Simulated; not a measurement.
# La2GeMgO5P, r2SCAN: a self-consistent calculation at fixed positions

Program: an electronic-structure code (development build), plane waves with its own PAW datasets. The cell is a crystal's, with a point defect. It was generated, and needn't be a real material.

## Input

Lengths are in Å, energies in eV and positions fractional. Keys for the starting density, mixing and convergence are left out.

```yaml
crystal:
  lattice:
    - [2.755856, 1.607424, 4.581632]
    - [-2.856197, 1.65243, 4.627757]
    - [-0.011194, -3.239805, 4.597514]
  atoms:
    - { symbol: La, position: [0.764899, 0.777632, 0.730834] }
    - { symbol: Ge, position: [0.514257, 0.517516, 0.465356] }
    - { symbol: Mg, position: [0.937543, 0.996474, 0.995404] }
    - { symbol: O, position: [0.691173, 0.258592, 0.791067] }
    - { symbol: P, position: [0.77711, 0.697996, 0.277416] }
    - { symbol: O, position: [0.25477, 0.760639, 0.694455] }
    - { symbol: O, position: [0.211974, 0.311156, 0.765105] }
    - { symbol: O, position: [0.716092, 0.231715, 0.306778] }
    - { symbol: O, position: [0.337924, 0.744733, 0.187021] }
    - { symbol: La, position: [0.231352, 0.283056, 0.227009] }
kpoints:
  mp_grid: { grid: [4, 4, 4], shift: [0.5, 0.5, 0.5] }
magnetization:
  spin_polarized: false
scf:
  occupations: { method: fermi_dirac, width: 0.0291 }
  lower_state_search: "off"
hamiltonian:
  pseudopotentials: { kind: paw }
  xc: r2scan
basis:
  ecutwfc: 500
```

## Result

- Free energy: -22363.7264 eV per cell, -2236.3726 eV per atom (its zero depends on the PAW datasets)
- Energy extrapolated to zero smearing: -22363.7195 eV per cell
- Valence electrons: 81
- k-points at the start of the run: 32
- Spin: not polarised

Electrons near each atom are the smooth valence density's integral over a sphere (radii in Å: La 1.40, Ge 1.40, Mg 1.40, O 0.95, P 1.39). The spheres may overlap, only waves up to 11 Å⁻¹ are summed, and the values aren't ionic charges.

| Atom | Electrons |
|---|---|
| La 1 | 8.21 |
| Ge 2 | 15.03 |
| Mg 3 | 10.32 |
| O 4 | 5.78 |
| P 5 | 6.16 |
| O 6 | 5.73 |
| O 7 | 5.67 |
| O 8 | 5.78 |
| O 9 | 5.74 |
| La 10 | 8.25 |

Long-wave Fourier components of the smooth valence density, as its integral over the cell times exp(-iG·r), in electrons:

| h k l | d, Å | Re | Im |
|---|---|---|---|
| 0 1 0 | 4.637 | -5.98 | -0.29 |
| 1 1 1 | 4.602 | -9.05 | 1.42 |
| 0 0 1 | 4.588 | -3.00 | 0.11 |
| 1 0 0 | 4.540 | -6.51 | 2.67 |
| 1 1 0 | 3.984 | 17.7 | 3.66 |
| 0 1 1 | 3.980 | 14.3 | 0.69 |
| 1 0 1 | 3.964 | 14.3 | 3.82 |
| 1 2 1 | 2.842 | 17.3 | 0.96 |
| 0 1 -1 | 2.829 | 16.3 | -4.08 |
| 1 1 2 | 2.812 | 11.8 | 3.09 |
| 1 -1 0 | 2.805 | 11.2 | 5.80 |
| 2 1 1 | 2.791 | 15.7 | 7.17 |
| 1 0 -1 | 2.791 | 14.6 | -4.33 |
| 1 2 0 | 2.422 | 4.97 | 7.85 |

This state isn't known to be the ground state.
